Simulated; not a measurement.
# Nd2Ga2, a composed functional: a self-consistent calculation at fixed positions

Program: an electronic-structure code (development build), plane waves with its own PAW datasets. The cell matches entry 2300737 of the Crystallography Open Database, at 1.008 times its volume per atom.

## Input

Lengths are in Å, energies in eV and positions fractional. Keys for the starting density, mixing and convergence are left out.

```yaml
crystal:
  lattice:
    - [2.0986066, 5.97352037, 0.0]
    - [2.0986066, -5.97352037, 0.0]
    - [0.0, 0.0, -4.19741377]
  atoms:
    - { symbol: Nd, position: [0.34572, 0.65428, 0.75] }
    - { symbol: Nd, position: [0.65428, 0.34572, 0.25] }
    - { symbol: Ga, position: [0.05794, 0.94206, 0.75] }
    - { symbol: Ga, position: [0.94206, 0.05794, 0.25] }
kpoints:
  mp_grid: { grid: [5, 5, 4], shift: [0.5, 0.5, 0.5] }
magnetization:
  spin_polarized: false
scf:
  occupations: { method: methfessel_paxton, width: 0.0409 }
  lower_state_search: "off"
hamiltonian:
  pseudopotentials: { kind: paw }
  xc:
    exchange: { pbe: { weight: 1.0, kappa: 1.15, mu: 0.1553 } }
    correlation: lyp
basis:
  ecutwfc: 420
```

## Result

- Free energy: -22021.9518 eV per cell, -5505.4879 eV per atom (its zero depends on the PAW datasets)
- Energy extrapolated to zero smearing: -22021.9510 eV per cell
- Valence electrons: 54
- k-points at the start of the run: 18
- Spin: not polarised

Electrons near each atom are the smooth valence density's integral over a sphere (radii in Å: Nd 1.40, Ga 1.40). The spheres may overlap, only waves up to 11 Å⁻¹ are summed, and the values aren't ionic charges.

| Atom | Electrons |
|---|---|
| Nd 1 | 11.50 |
| Nd 2 | 11.50 |
| Ga 3 | 12.19 |
| Ga 4 | 12.19 |

Long-wave Fourier components of the smooth valence density, as its integral over the cell times exp(-iG·r), in electrons:

| h k l | d, Å | Re | Im |
|---|---|---|---|
| 1 -1 0 | 5.973 | 9.47 | 0.00 |
| 0 1 0 | 3.960 | 9.57 | 0.00 |
| 1 0 0 | 3.960 | 9.57 | 0.00 |
| 1 -1 1 | 3.434 | -1.10 | 0.00 |
| 1 -1 -1 | 3.434 | 1.10 | 0.00 |
| 2 -2 0 | 2.987 | -7.70 | 0.00 |
| 1 -2 0 | 2.889 | 20.2 | 0.00 |
| 2 -1 0 | 2.889 | 20.2 | 0.00 |
| 0 1 1 | 2.880 | -16.5 | 0.00 |
| 0 1 -1 | 2.880 | 16.5 | 0.00 |
| 1 0 1 | 2.880 | 16.5 | 0.00 |
| 1 0 -1 | 2.880 | -16.5 | 0.00 |
| 2 -2 1 | 2.433 | 22.3 | 0.00 |
| 2 -2 -1 | 2.433 | -22.3 | 0.00 |

This state isn't known to be the ground state.
